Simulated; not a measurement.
# Ir4Cm2, r2SCAN: a self-consistent calculation at fixed positions

Program: an electronic-structure code (development build), plane waves with its own PAW datasets. The cell is strained, with displaced atoms. It was generated, and needn't be a real material.

## Input

Lengths are in Å, energies in eV and positions fractional. Keys for the starting density, mixing and convergence are left out.

```yaml
crystal:
  lattice:
    - [0.019015, 3.861706, 3.869768]
    - [3.716915, -0.02597, 3.914752]
    - [3.626529, 3.816304, 0.064417]
  atoms:
    - { symbol: Ir, position: [0.598691, 0.618436, 0.639757] }
    - { symbol: Ir, position: [0.132783, 0.608733, 0.610558] }
    - { symbol: Ir, position: [0.655883, 0.591576, 0.146986] }
    - { symbol: Ir, position: [0.588568, 0.145759, 0.608452] }
    - { symbol: Cm, position: [0.027441, 0.020505, 0.937284] }
    - { symbol: Cm, position: [0.264697, 0.268794, 0.220354] }
kpoints:
  mp_grid: { grid: [4, 4, 4], shift: [0.5, 0.0, 0.0] }
magnetization:
  spin_polarized: false
scf:
  occupations: { method: fermi_dirac, width: 0.0103 }
  lower_state_search: standard
hamiltonian:
  pseudopotentials: { kind: paw }
  xc: r2scan
basis:
  ecutwfc: 500
```

## Result

- Free energy: -80186.5140 eV per cell, -13364.4190 eV per atom (its zero depends on the PAW datasets)
- Energy extrapolated to zero smearing: -80186.5125 eV per cell
- Valence electrons: 104
- k-points at the start of the run: 32
- Spin: not polarised

Electrons near each atom are the smooth valence density's integral over a sphere (radii in Å: Ir 1.40, Cm 1.40). The spheres may overlap, only waves up to 11 Å⁻¹ are summed, and the values aren't ionic charges.

| Atom | Electrons |
|---|---|
| Ir 1 | 16.20 |
| Ir 2 | 16.22 |
| Ir 3 | 16.23 |
| Ir 4 | 16.25 |
| Cm 5 | 15.60 |
| Cm 6 | 15.61 |

Long-wave Fourier components of the smooth valence density, as its integral over the cell times exp(-iG·r), in electrons:

| h k l | d, Å | Re | Im |
|---|---|---|---|
| 0 1 0 | 4.438 | -11.5 | -0.76 |
| 1 1 1 | 4.395 | -3.93 | -5.03 |
| 1 0 0 | 4.365 | -8.67 | 0.48 |
| 0 0 1 | 4.296 | -6.22 | 8.44 |
| 1 1 0 | 3.859 | 0.56 | -0.88 |
| 1 0 1 | 3.851 | 8.10 | 1.54 |
| 0 1 1 | 3.661 | 0.73 | 2.44 |
| 2 1 1 | 2.733 | 16.2 | -4.13 |
| 0 1 -1 | 2.719 | 16.2 | -6.59 |
| 1 2 1 | 2.695 | 16.6 | -0.60 |
| 1 -1 0 | 2.679 | 16.6 | -4.32 |
| 1 1 2 | 2.628 | 14.9 | 11.9 |
| 1 0 -1 | 2.618 | 14.4 | -1.72 |
| 1 2 0 | 2.335 | 17.4 | 15.4 |

This state isn't known to be the ground state.
